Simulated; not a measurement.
# Li2Au2InTi, a composed functional: a self-consistent calculation at fixed positions

Program: an electronic-structure code (development build), plane waves with its own PAW datasets. The cell is a crystal's, with a point defect. It was generated, and needn't be a real material.

## Input

Lengths are in Å, energies in eV and positions fractional. Keys for the starting density, mixing and convergence are left out.

```yaml
crystal:
  lattice:
    - [2.275771, 3.938678, -0.004063]
    - [-2.273823, 3.937554, -0.005202]
    - [0.001472, -0.006914, 5.886198]
  atoms:
    - { symbol: Li, position: [0.004942, 0.001491, 0.99252] }
    - { symbol: Li, position: [0.006916, 0.996137, 0.501522] }
    - { symbol: Au, position: [0.335772, 0.32626, 0.250902] }
    - { symbol: Au, position: [0.665934, 0.673659, 0.749668] }
    - { symbol: In, position: [0.676818, 0.662828, 0.24947] }
    - { symbol: Ti, position: [0.348602, 0.333124, 0.743486] }
kpoints:
  mp_grid: { grid: [5, 5, 3], shift: [0.0, 0.0, 0.5] }
magnetization:
  spin_polarized: false
scf:
  occupations: { method: cold, width: 0.0186 }
  lower_state_search: "off"
hamiltonian:
  pseudopotentials: { kind: paw }
  xc: { exchange: { rpbe: 0.49, slater: 0.51 }, correlation: pbe }
basis:
  ecutwfc: 420
```

## Result

- Free energy: -34300.3906 eV per cell, -5716.7318 eV per atom (its zero depends on the PAW datasets)
- Energy extrapolated to zero smearing: -34300.3905 eV per cell
- Valence electrons: 69
- k-points at the start of the run: 38
- Spin: not polarised

Electrons near each atom are the smooth valence density's integral over a sphere (radii in Å: Li 1.40, Au 1.40, In 1.40, Ti 1.40). The spheres may overlap, only waves up to 11 Å⁻¹ are summed, and the values aren't ionic charges.

| Atom | Electrons |
|---|---|
| Li 1 | 2.76 |
| Li 2 | 2.77 |
| Au 3 | 17.97 |
| Au 4 | 17.95 |
| In 5 | 11.62 |
| Ti 6 | 10.76 |

Long-wave Fourier components of the smooth valence density, as its integral over the cell times exp(-iG·r), in electrons:

| h k l | d, Å | Re | Im |
|---|---|---|---|
| 0 0 1 | 5.886 | -0.52 | -0.61 |
| 1 0 0 | 3.940 | -19.2 | 1.11 |
| 0 1 0 | 3.939 | -17.8 | 0.38 |
| 1 1 0 | 3.938 | -19.2 | 0.03 |
| 1 1 -1 | 3.277 | -7.30 | -1.56 |
| 0 1 -1 | 3.276 | 8.89 | -0.25 |
| 1 0 -1 | 3.276 | 8.32 | 0.97 |
| 1 0 1 | 3.273 | -7.87 | -0.28 |
| 0 1 1 | 3.271 | -8.50 | 0.79 |
| 1 1 1 | 3.270 | 7.62 | 0.77 |
| 0 0 2 | 2.943 | -33.7 | -0.41 |
| 1 1 -2 | 2.360 | 18.0 | -0.77 |
| 0 1 -2 | 2.359 | 17.7 | -0.30 |
| 1 0 -2 | 2.359 | 18.5 | -1.07 |

This state isn't known to be the ground state.
